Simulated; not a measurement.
# O4Au2Rb2Na3, PBE with spin-orbit coupling: a self-consistent calculation at fixed positions

Program: an electronic-structure code (development build), plane waves with its own PAW datasets. The cell is a crystal's, with a point defect. It was generated, and needn't be a real material.

## Input

Lengths are in Å, energies in eV and positions fractional. Keys for the starting density, mixing and convergence are left out.

```yaml
crystal:
  lattice:
    - [9.877826, 0.271839, 0.149515]
    - [0.153074, 5.755588, 0.034919]
    - [0.061544, 0.025525, 4.198918]
  atoms:
    - { symbol: O, position: [0.641789, 0.237547, 0.478497] }
    - { symbol: O, position: [0.326998, 0.756717, 0.508242] }
    - { symbol: O, position: [0.146122, 0.185861, 0.042221] }
    - { symbol: O, position: [0.833536, 0.757843, 0.084712] }
    - { symbol: Au, position: [0.520795, 0.560398, 0.4705] }
    - { symbol: Au, position: [0.990388, 0.020144, 0.947474] }
    - { symbol: Rb, position: [0.494849, 0.991748, 0.959383] }
    - { symbol: Rb, position: [0.991714, 0.510365, 0.478041] }
    - { symbol: Na, position: [0.267713, 0.586374, 0.991451] }
    - { symbol: Na, position: [0.230898, 0.090631, 0.508133] }
    - { symbol: Na, position: [0.777924, 0.921718, 0.433425] }
kpoints:
  mp_grid: { grid: [2, 3, 4], shift: [0.5, 0.5, 0.5] }
magnetization:
  noncollinear: true
  spin_orbit: true
scf:
  occupations: { method: fermi_dirac }
hamiltonian:
  pseudopotentials: { kind: paw_fr }
  xc: pbe
total_charge: 2
basis:
  ecutwfc: 420
```

## Result

- Free energy: -39644.6595 eV per cell, -3604.0600 eV per atom (its zero depends on the PAW datasets)
- Energy extrapolated to zero smearing: -39644.4331 eV per cell
- Valence electrons: 105
- k-points at the start of the run: 12
- Spin: spinor wavefunctions, with every site's spin moment under 0.01 μB

Electrons near each atom are the smooth valence density's integral over a sphere (radii in Å: O 0.95, Au 1.40, Rb 1.40, Na 1.40). The spheres may overlap, only waves up to 11 Å⁻¹ are summed, and the values aren't ionic charges.

| Atom | Electrons |
|---|---|
| O 1 | 5.33 |
| O 2 | 5.45 |
| O 3 | 5.54 |
| O 4 | 5.40 |
| Au 5 | 17.53 |
| Au 6 | 17.76 |
| Rb 7 | 7.45 |
| Rb 8 | 7.44 |
| Na 9 | 8.22 |
| Na 10 | 8.46 |
| Na 11 | 8.87 |

Long-wave Fourier components of the smooth valence density, as its integral over the cell times exp(-iG·r), in electrons:

| h k l | d, Å | Re | Im |
|---|---|---|---|
| 1 0 0 | 9.864 | 1.76 | -5.13 |
| 0 1 0 | 5.749 | 11.2 | 8.96 |
| 1 1 0 | 5.087 | 16.8 | -3.56 |
| 2 0 0 | 4.932 | 12.5 | 0.14 |
| 1 -1 0 | 4.855 | 24.5 | 11.2 |
| 0 0 1 | 4.197 | -8.25 | -4.00 |
| 1 0 1 | 3.904 | 29.7 | -4.77 |
| 2 1 0 | 3.847 | -25.1 | -0.15 |
| 1 0 -1 | 3.822 | 18.0 | -9.91 |
| 2 -1 0 | 3.647 | 13.7 | 4.46 |
| 0 1 1 | 3.408 | 20.2 | 2.79 |
| 0 1 -1 | 3.372 | 13.8 | -7.15 |
| 3 0 0 | 3.288 | -3.17 | 15.2 |
| 1 1 1 | 3.278 | 0.02 | 12.7 |

A later search on this cell and these settings reached a state 34 meV per atom lower, so the state above isn't the ground state.
